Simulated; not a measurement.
# Au4Sr2O8, a composed functional: a self-consistent calculation at fixed positions

Program: an electronic-structure code (development build), plane waves with its own PAW datasets. The cell is strained, with displaced atoms. It was generated, and needn't be a real material.

## Input

Lengths are in Å, energies in eV and positions fractional. Keys for the starting density, mixing and convergence are left out.

```yaml
crystal:
  lattice:
    - [0.074147, 6.262927, -0.050688]
    - [6.279298, 0.074147, -0.063963]
    - [3.229334, 3.21023, -5.040671]
  atoms:
    - { symbol: Au, position: [0.477465, 0.515245, 0.998391] }
    - { symbol: Au, position: [0.955549, 0.510208, 0.514895] }
    - { symbol: Au, position: [0.989222, 0.465588, 0.016276] }
    - { symbol: Au, position: [0.975916, 0.010473, 0.482206] }
    - { symbol: Sr, position: [0.394281, 0.118404, 0.753571] }
    - { symbol: Sr, position: [0.630752, 0.859708, 0.256262] }
    - { symbol: O, position: [0.356562, 0.476435, 0.362145] }
    - { symbol: O, position: [0.939081, 0.283281, 0.88682] }
    - { symbol: O, position: [0.793848, 0.159312, 0.365388] }
    - { symbol: O, position: [0.682604, 0.835346, 0.862283] }
    - { symbol: O, position: [0.629826, 0.55648, 0.647751] }
    - { symbol: O, position: [0.046043, 0.697321, 0.148443] }
    - { symbol: O, position: [0.192888, 0.825946, 0.675147] }
    - { symbol: O, position: [0.31044, 0.10415, 0.171864] }
kpoints:
  mp_grid: { grid: [4, 4, 4], shift: [0.0, 0.0, 0.0] }
magnetization:
  spin_polarized: false
scf:
  occupations: { method: fermi_dirac, width: 0.115 }
  lower_state_search: "off"
hamiltonian:
  pseudopotentials: { kind: paw }
  xc: { exchange: { rpbe: 0.75, slater: 0.25 }, correlation: pbe }
basis:
  ecutwfc: 420
```

## Result

- Free energy: -63790.9042 eV per cell, -4556.4932 eV per atom (its zero depends on the PAW datasets)
- Energy extrapolated to zero smearing: -63790.9019 eV per cell
- Valence electrons: 144
- k-points at the start of the run: 36
- Spin: not polarised

Electrons near each atom are the smooth valence density's integral over a sphere (radii in Å: Au 1.40, Sr 1.40, O 0.95). The spheres may overlap, only waves up to 11 Å⁻¹ are summed, and the values aren't ionic charges.

| Atom | Electrons |
|---|---|
| Au 1 | 18.16 |
| Au 2 | 18.25 |
| Au 3 | 18.40 |
| Au 4 | 18.79 |
| Sr 5 | 8.06 |
| Sr 6 | 8.11 |
| O 7 | 5.54 |
| O 8 | 5.69 |
| O 9 | 5.98 |
| O 10 | 5.70 |
| O 11 | 5.77 |
| O 12 | 5.64 |
| O 13 | 5.55 |
| O 14 | 5.62 |

Long-wave Fourier components of the smooth valence density, as the integral over the cell of the density times exp(-iG·r), in electrons:

| h k l | d, Å | Re | Im |
|---|---|---|---|
| 0 1 1 | 5.361 | -24.6 | -3.50 |
| 1 0 1 | 5.340 | -22.5 | -11.0 |
| 1 0 0 | 5.263 | 22.5 | 6.52 |
| 0 1 0 | 5.263 | -22.0 | 1.42 |
| 0 0 1 | 4.982 | 0.58 | -2.21 |
| 1 1 1 | 4.486 | -0.14 | -4.01 |
| 1 -1 0 | 4.382 | 0.04 | 4.48 |
| 1 1 2 | 3.378 | 5.44 | 3.48 |
| 1 -1 -1 | 3.295 | -11.5 | 6.29 |
| 1 1 0 | 3.291 | -4.35 | -5.65 |
| 1 -1 1 | 3.285 | 5.31 | 4.47 |
| 0 2 1 | 3.139 | -12.6 | 3.85 |
| 2 0 1 | 3.131 | 11.0 | -4.60 |
| 0 1 2 | 2.961 | -19.6 | 2.35 |

This state isn't known to be the ground state.
